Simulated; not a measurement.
# Au2Si2Hg, PBE0: a self-consistent calculation at fixed positions

Program: an electronic-structure code (development build), plane waves with its own PAW datasets. The cell is a known structure type with other elements put in, then strained and with its atoms displaced. It was generated, and needn't be a real material.

## Input

Lengths are in Å, energies in eV and positions fractional. Keys for the starting density, mixing and convergence are left out.

```yaml
crystal:
  lattice:
    - [-0.01306, 4.14208, -0.064196]
    - [4.048531, -0.01306, 0.030076]
    - [1.982139, 2.140489, -4.954023]
  atoms:
    - { symbol: Au, position: [0.709607, 0.251736, 0.527026] }
    - { symbol: Au, position: [0.209642, 0.737704, 0.492658] }
    - { symbol: Si, position: [0.326222, 0.329403, 0.256448] }
    - { symbol: Si, position: [0.636411, 0.650075, 0.788898] }
    - { symbol: Hg, position: [0.020649, 0.990442, 0.996986] }
kpoints:
  mp_grid: { grid: [3, 3, 2], shift: [0, 0, 0] }
magnetization:
  spin_polarized: false
scf:
  occupations: { method: fermi_dirac, width: 0.0296 }
hamiltonian:
  pseudopotentials: { kind: paw }
  xc: pbe0
basis:
  ecutwfc: 420
```

## Result

The hybrid ran on the mesh above. Its free energy and density were then corrected to a 5×5×4 mesh, by adding the change that a PBE run showed between the two meshes.

- Free energy: -41383.1026 eV per cell, -8276.6205 eV per atom (its zero depends on the PAW datasets)
- Valence electrons: 66
- k-points at the start of the run: 10
- Spin: not polarised

Electrons near each atom are the smooth valence density's integral over a sphere (radii in Å: Au 1.40, Si 1.40, Hg 1.40). The spheres may overlap, only waves up to 11 Å⁻¹ are summed, and the values aren't ionic charges.

| Atom | Electrons |
|---|---|
| Au 1 | 18.26 |
| Au 2 | 18.34 |
| Si 3 | 3.93 |
| Si 4 | 3.84 |
| Hg 5 | 18.62 |

Long-wave Fourier components of the smooth valence density, as its integral over the cell times exp(-iG·r), in electrons:

| h k l | d, Å | Re | Im |
|---|---|---|---|
| 0 0 1 | 4.935 | -14.0 | 2.15 |
| 1 0 1 | 3.861 | 8.58 | -2.13 |
| 1 0 0 | 3.777 | 12.6 | -2.12 |
| 0 1 0 | 3.765 | 11.6 | 0.71 |
| 0 1 1 | 3.726 | 15.6 | 1.27 |
| 1 -1 0 | 2.903 | -8.31 | -7.19 |
| 1 1 1 | 2.886 | -8.04 | -5.54 |
| 1 0 2 | 2.615 | 15.8 | -0.51 |
| 0 1 -1 | 2.571 | 10.3 | 0.49 |
| 1 -1 1 | 2.538 | 30.1 | 1.29 |
| 1 0 -1 | 2.538 | 13.3 | -0.75 |
| 0 1 2 | 2.535 | 5.90 | 1.44 |
| 1 1 2 | 2.503 | 29.6 | 2.65 |
| 1 1 0 | 2.479 | 28.4 | 4.66 |

This state isn't known to be the ground state.
